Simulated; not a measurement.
# RuZr, a composed functional +U: a self-consistent calculation at fixed positions

Program: an electronic-structure code (development build), plane waves with its own PAW datasets. The cell is a known structure type with other elements put in, at an estimated volume. It was generated, and needn't be a real material.

## Input

Lengths are in Å, energies in eV and positions fractional. Keys for the starting density, mixing and convergence are left out.

```yaml
crystal:
  lattice:
    - [0.0, 2.499754, 2.499754]
    - [2.499754, 0.0, 2.499754]
    - [2.499754, 2.499754, 0.0]
  atoms:
    - { symbol: Ru, position: [0.0, 0.0, 0.0] }
    - { symbol: Zr, position: [0.5, 0.5, 0.5] }
kpoints:
  mp_grid: { grid: [6, 6, 6], shift: [0.0, 0.0, 0.0] }
magnetization:
  spin_polarized: false
scf:
  occupations: { method: fermi_dirac }
  lower_state_search: "off"
hamiltonian:
  pseudopotentials: { kind: paw }
  xc: { exchange: { b88: 0.66, slater: 0.34 }, correlation: pbe }
  hubbard:
    projectors: all-electron-ortho-atomic
    sites: [{ species: Zr, l: d, u_eff: 6.76 }]
basis:
  ecutwfc: 420
```

## Result

- Free energy: -9966.1998 eV per cell, -4983.0999 eV per atom (its zero depends on the PAW datasets)
- Energy extrapolated to zero smearing: -9966.1856 eV per cell
- Valence electrons: 28
- k-points at the start of the run: 16
- Spin: not polarised

Electrons near each atom are the smooth valence density's integral over a sphere (radii in Å: Ru 1.40, Zr 1.40). The spheres may overlap, only waves up to 11 Å⁻¹ are summed, and the values aren't ionic charges.

| Atom | Electrons |
|---|---|
| Ru 1 | 15.97 |
| Zr 2 | 10.65 |

Eigenvalues of the Hubbard occupation matrices (for one spin):

- Zr 2 4d: 0.22 0.22 0.22 0.40 0.40

Long-wave Fourier components of the smooth valence density, as its integral over the cell times exp(-iG·r), in electrons:

| h k l | d, Å | Re | Im |
|---|---|---|---|
| 0 0 1 | 2.886 | 3.82 | 0.00 |
| 0 1 0 | 2.886 | 3.82 | 0.00 |
| 1 0 0 | 2.886 | 3.82 | 0.00 |
| 1 1 1 | 2.886 | 3.82 | 0.00 |
| 0 1 1 | 2.500 | 12.7 | 0.00 |
| 1 0 1 | 2.500 | 12.7 | 0.00 |
| 1 1 0 | 2.500 | 12.7 | 0.00 |
| 0 1 -1 | 1.768 | 6.96 | 0.00 |
| 1 0 -1 | 1.768 | 6.96 | 0.00 |
| 1 1 2 | 1.768 | 6.96 | 0.00 |
| 1 2 1 | 1.768 | 6.96 | 0.00 |
| 1 -1 0 | 1.768 | 6.96 | 0.00 |
| 2 1 1 | 1.768 | 6.96 | 0.00 |
| 0 1 2 | 1.507 | 1.65 | 0.00 |

This state isn't known to be the ground state.
